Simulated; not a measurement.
# Be2Sn2O6, a composed functional: a self-consistent calculation at fixed positions

Program: an electronic-structure code (development build), plane waves with its own PAW datasets. The cell is a known structure type with other elements put in, then strained and with its atoms displaced. It was generated, and needn't be a real material.

## Input

Lengths are in Å, energies in eV and positions fractional. Keys for the starting density, mixing and convergence are left out.

```yaml
crystal:
  lattice:
    - [-0.044647, -2.9288, 4.388884]
    - [2.421796, -1.67403, -4.428861]
    - [3.106218, 1.712424, 4.397196]
  atoms:
    - { symbol: Be, position: [0.619014, 0.378441, 0.103448] }
    - { symbol: Be, position: [0.348124, 0.621233, 0.932973] }
    - { symbol: Sn, position: [0.858125, 0.183802, 0.453598] }
    - { symbol: Sn, position: [0.140728, 0.887164, 0.568135] }
    - { symbol: O, position: [0.013543, 0.542423, 0.764369] }
    - { symbol: O, position: [0.406749, 0.204099, 0.775946] }
    - { symbol: O, position: [0.780539, 0.952709, 0.75979] }
    - { symbol: O, position: [0.936901, 0.447835, 0.262694] }
    - { symbol: O, position: [0.552743, 0.763559, 0.263891] }
    - { symbol: O, position: [0.222703, 0.065409, 0.279725] }
kpoints:
  mp_grid: { grid: [4, 4, 4], shift: [0.5, 0.5, 0.0] }
magnetization:
  spin_polarized: false
scf:
  occupations: { method: fermi_dirac }
  lower_state_search: "off"
hamiltonian:
  pseudopotentials: { kind: paw }
  xc:
    exchange: { pbe: { weight: 1.0, kappa: 0.644, mu: 0.2348 } }
    correlation: pbe
basis:
  ecutwfc: 420
```

## Result

- Free energy: -15655.2785 eV per cell, -1565.5279 eV per atom (its zero depends on the PAW datasets)
- Energy extrapolated to zero smearing: -15655.2785 eV per cell
- Valence electrons: 68
- k-points at the start of the run: 32
- Spin: not polarised

Electrons near each atom are the smooth valence density's integral over a sphere (radii in Å: Be 1.31, Sn 1.40, O 0.95). The spheres may overlap, only waves up to 11 Å⁻¹ are summed, and the values aren't ionic charges.

| Atom | Electrons |
|---|---|
| Be 1 | 1.53 |
| Be 2 | 1.28 |
| Sn 3 | 12.91 |
| Sn 4 | 13.32 |
| O 5 | 5.69 |
| O 6 | 5.78 |
| O 7 | 5.76 |
| O 8 | 5.72 |
| O 9 | 5.67 |
| O 10 | 5.74 |

Long-wave Fourier components of the smooth valence density, as its integral over the cell times exp(-iG·r), in electrons:

| h k l | d, Å | Re | Im |
|---|---|---|---|
| 0 0 1 | 4.699 | -18.4 | 1.24 |
| 1 -1 1 | 4.405 | 12.0 | 1.58 |
| 1 0 0 | 4.304 | 14.4 | 0.36 |
| 0 1 0 | 4.287 | 12.4 | -3.31 |
| 0 1 -1 | 3.857 | -9.42 | -0.99 |
| 1 -1 0 | 3.845 | -6.77 | -2.01 |
| 1 0 1 | 3.771 | -9.62 | 1.99 |
| 1 -1 2 | 2.817 | -9.41 | -0.36 |
| 1 0 -1 | 2.793 | -11.2 | -1.59 |
| 0 1 1 | 2.751 | -10.1 | 4.24 |
| 1 -2 1 | 2.658 | 5.07 | 5.58 |
| 2 -1 1 | 2.637 | 1.73 | 2.31 |
| 1 1 0 | 2.590 | 1.22 | -5.34 |
| 0 1 -2 | 2.421 | -3.00 | -0.48 |

This state isn't known to be the ground state.
